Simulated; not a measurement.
# Sm2Pd4, r2SCAN: a self-consistent calculation at fixed positions

Program: an electronic-structure code (development build), plane waves with its own PAW datasets. The cell is strained, with displaced atoms. It was generated, and needn't be a real material.

## Input

Lengths are in Å, energies in eV and positions fractional. Keys for the starting density, mixing and convergence are left out.

```yaml
crystal:
  lattice:
    - [-2.07157, 6.188401, 4.956247]
    - [4.120894, -0.003595, -0.004763]
    - [2.06438, 2.065832, -4.963015]
  atoms:
    - { symbol: Sm, position: [0.976186, 0.98394, 0.946027] }
    - { symbol: Sm, position: [0.475788, 0.050846, 0.459379] }
    - { symbol: Pd, position: [0.390134, 0.166018, 0.894428] }
    - { symbol: Pd, position: [0.902447, 0.226778, 0.36782] }
    - { symbol: Pd, position: [0.104495, 0.64139, 0.66667] }
    - { symbol: Pd, position: [0.627759, 0.771687, 0.076333] }
kpoints:
  mp_grid: { grid: [3, 5, 4], shift: [0.5, 0.0, 0.0] }
magnetization:
  spin_polarized: false
scf:
  occupations: { method: fermi_dirac, width: 0.0156 }
  lower_state_search: standard
hamiltonian:
  pseudopotentials: { kind: paw }
  xc: r2scan
basis:
  ecutwfc: 500
```

## Result

- Free energy: -44450.0818 eV per cell, -7408.3470 eV per atom (its zero depends on the PAW datasets)
- Energy extrapolated to zero smearing: -44450.0716 eV per cell
- Valence electrons: 104
- k-points at the start of the run: 31
- Spin: not polarised

Electrons near each atom are the smooth valence density's integral over a sphere (radii in Å: Sm 1.40, Pd 1.40). The spheres may overlap, only waves up to 11 Å⁻¹ are summed, and the values aren't ionic charges.

| Atom | Electrons |
|---|---|
| Sm 1 | 13.66 |
| Sm 2 | 13.59 |
| Pd 3 | 17.18 |
| Pd 4 | 17.14 |
| Pd 5 | 17.19 |
| Pd 6 | 17.17 |

Long-wave Fourier components of the smooth valence density, as its integral over the cell times exp(-iG·r), in electrons:

| h k l | d, Å | Re | Im |
|---|---|---|---|
| 1 0 0 | 7.616 | 2.46 | 0.79 |
| 0 0 1 | 5.165 | 7.53 | 5.41 |
| 1 0 -1 | 4.959 | -34.9 | -1.67 |
| 1 0 1 | 3.813 | 12.2 | 8.82 |
| 1 -1 -1 | 3.809 | 15.4 | 0.99 |
| 2 0 0 | 3.808 | 30.3 | 5.64 |
| 0 1 0 | 3.802 | 22.5 | -3.44 |
| 1 -1 0 | 3.626 | -7.50 | 2.07 |
| 0 1 1 | 3.624 | 3.30 | 5.96 |
| 2 0 -1 | 3.573 | -9.32 | -5.81 |
| 2 -1 -1 | 3.224 | 0.91 | -4.03 |
| 1 1 0 | 3.215 | -13.6 | 4.21 |
| 2 -1 0 | 2.919 | -25.0 | 23.2 |
| 1 1 1 | 2.914 | -27.6 | -5.87 |

This state isn't known to be the ground state.
